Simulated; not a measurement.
# Cd2B4C4, PBE: a self-consistent calculation at fixed positions

Program: an electronic-structure code (development build), plane waves with its own PAW datasets. The cell is a known structure type with other elements put in, at an estimated volume. It was generated, and needn't be a real material.

## Input

Lengths are in Å, energies in eV and positions fractional. Keys for the starting density, mixing and convergence are left out.

```yaml
crystal:
  lattice:
    - [5.286983, 0.0, 0.0]
    - [0.0, 5.286983, 0.0]
    - [0.0, 0.0, 3.500075]
  atoms:
    - { symbol: Cd, position: [0.0, 0.0, 0.0] }
    - { symbol: Cd, position: [0.5, 0.5, 0.0] }
    - { symbol: B, position: [0.3626, 0.8626, 0.5] }
    - { symbol: B, position: [0.1374, 0.3626, 0.5] }
    - { symbol: B, position: [0.6374, 0.1374, 0.5] }
    - { symbol: B, position: [0.8626, 0.6374, 0.5] }
    - { symbol: C, position: [0.162, 0.662, 0.5] }
    - { symbol: C, position: [0.338, 0.162, 0.5] }
    - { symbol: C, position: [0.838, 0.338, 0.5] }
    - { symbol: C, position: [0.662, 0.838, 0.5] }
kpoints:
  mp_grid: { grid: [4, 4, 5], shift: [0.0, 0.0, 0.0] }
magnetization:
  spin_polarized: false
scf:
  occupations: { method: fermi_dirac, width: 0.0297 }
  lower_state_search: "off"
hamiltonian:
  pseudopotentials: { kind: paw }
  xc: pbe
basis:
  ecutwfc: 420
```

## Result

- Free energy: -18131.4642 eV per cell, -1813.1464 eV per atom (its zero depends on the PAW datasets)
- Energy extrapolated to zero smearing: -18131.4608 eV per cell
- Valence electrons: 68
- k-points at the start of the run: 18
- Spin: not polarised

Electrons near each atom are the smooth valence density's integral over a sphere (radii in Å: Cd 1.40, B 1.15, C 1.06). The spheres may overlap, only waves up to 11 Å⁻¹ are summed, and the values aren't ionic charges.

| Atom | Electrons |
|---|---|
| Cd 1 | 18.67 |
| Cd 2 | 18.67 |
| B 3 | 3.86 |
| B 4 | 3.86 |
| B 5 | 3.86 |
| B 6 | 3.86 |
| C 7 | 4.33 |
| C 8 | 4.33 |
| C 9 | 4.33 |
| C 10 | 4.33 |

Long-wave Fourier components of the smooth valence density, as its integral over the cell times exp(-iG·r), in electrons:

| h k l | d, Å | Re | Im |
|---|---|---|---|
| 1 1 0 | 3.739 | 24.2 | 0.00 |
| 1 -1 0 | 3.739 | 24.2 | 0.00 |
| 0 0 1 | 3.500 | 11.5 | 0.00 |
| 0 2 0 | 2.643 | 19.9 | 0.00 |
| 2 0 0 | 2.643 | 19.9 | 0.00 |
| 1 1 1 | 2.555 | 27.8 | 0.00 |
| 1 1 -1 | 2.555 | 27.8 | 0.00 |
| 1 -1 1 | 2.555 | 27.8 | 0.00 |
| 1 -1 -1 | 2.555 | 27.8 | 0.00 |
| 1 2 0 | 2.364 | -2.88 | 0.00 |
| 1 -2 0 | 2.364 | 2.88 | 0.00 |
| 2 1 0 | 2.364 | 2.88 | 0.00 |
| 2 -1 0 | 2.364 | -2.88 | 0.00 |
| 0 2 1 | 2.109 | 22.9 | 0.00 |

This state isn't known to be the ground state.
